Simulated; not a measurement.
# Co, r2SCAN: a self-consistent calculation at fixed positions

Program: an electronic-structure code (development build), plane waves with its own PAW datasets. The system is an isolated atom, molecule or cluster in a periodic box.

## Input

Lengths are in Å, energies in eV and positions fractional. Keys for the starting density, mixing and convergence are left out.

```yaml
crystal:
  lattice:
    - [10.86003, 0.0, 0.0]
    - [0.0, 10.742557, 0.0]
    - [0.0, 0.0, 10.9517]
  atoms:
    - { symbol: Co, position: [0.5, 0.5, 0.5], spin: 3.0 }
kpoints:
  mp_grid: { grid: [1, 1, 1], shift: [0.0, 0.0, 0.0] }
magnetization:
  spin_polarized: true
scf:
  occupations: { method: fermi_dirac }
hamiltonian:
  pseudopotentials: { kind: paw }
  xc: r2scan
basis:
  ecutwfc: 500
```

## Result

- Free energy: -5126.8332 eV per cell, -5126.8332 eV per atom (its zero depends on the PAW datasets)
- Energy extrapolated to zero smearing: -5126.8259 eV per cell
- Valence electrons: 17
- k-points at the start of the run: 1 (the crystal's symmetry wasn't imposed)
- Spin: collinear
- Total spin moment of the cell: about 3.0 μB

Electrons near each atom are the smooth valence density's integral over a sphere (radii in Å: Co 1.39). The spheres may overlap, only waves up to 11 Å⁻¹ are summed, and the values aren't ionic charges. The spin moments are the program's own, from other spheres that don't overlap.

| Atom | Electrons | Spin moment, μB |
|---|---|---|
| Co 1 | 15.70 | 3.00 |

Long-wave Fourier components of the smooth valence density, as its integral over the cell times exp(-iG·r), in electrons:

| h k l | d, Å | Re | Im |
|---|---|---|---|
| 0 0 1 | 10.952 | -16.5 | 0.00 |
| 1 0 0 | 10.860 | -16.5 | 0.00 |
| 0 1 0 | 10.743 | -16.5 | 0.00 |
| 1 0 1 | 7.711 | 16.0 | 0.00 |
| 1 0 -1 | 7.711 | 16.0 | 0.00 |
| 0 1 1 | 7.669 | 16.0 | 0.00 |
| 0 1 -1 | 7.669 | 16.0 | 0.00 |
| 1 1 0 | 7.637 | 16.1 | 0.00 |
| 1 -1 0 | 7.637 | 16.0 | 0.00 |
| 1 1 1 | 6.264 | -15.6 | 0.00 |
| 1 1 -1 | 6.264 | -15.6 | 0.00 |
| 1 -1 1 | 6.264 | -15.5 | 0.00 |
| 1 -1 -1 | 6.264 | -15.5 | 0.00 |
| 0 0 2 | 5.476 | 15.2 | 0.00 |

This state isn't known to be the ground state.
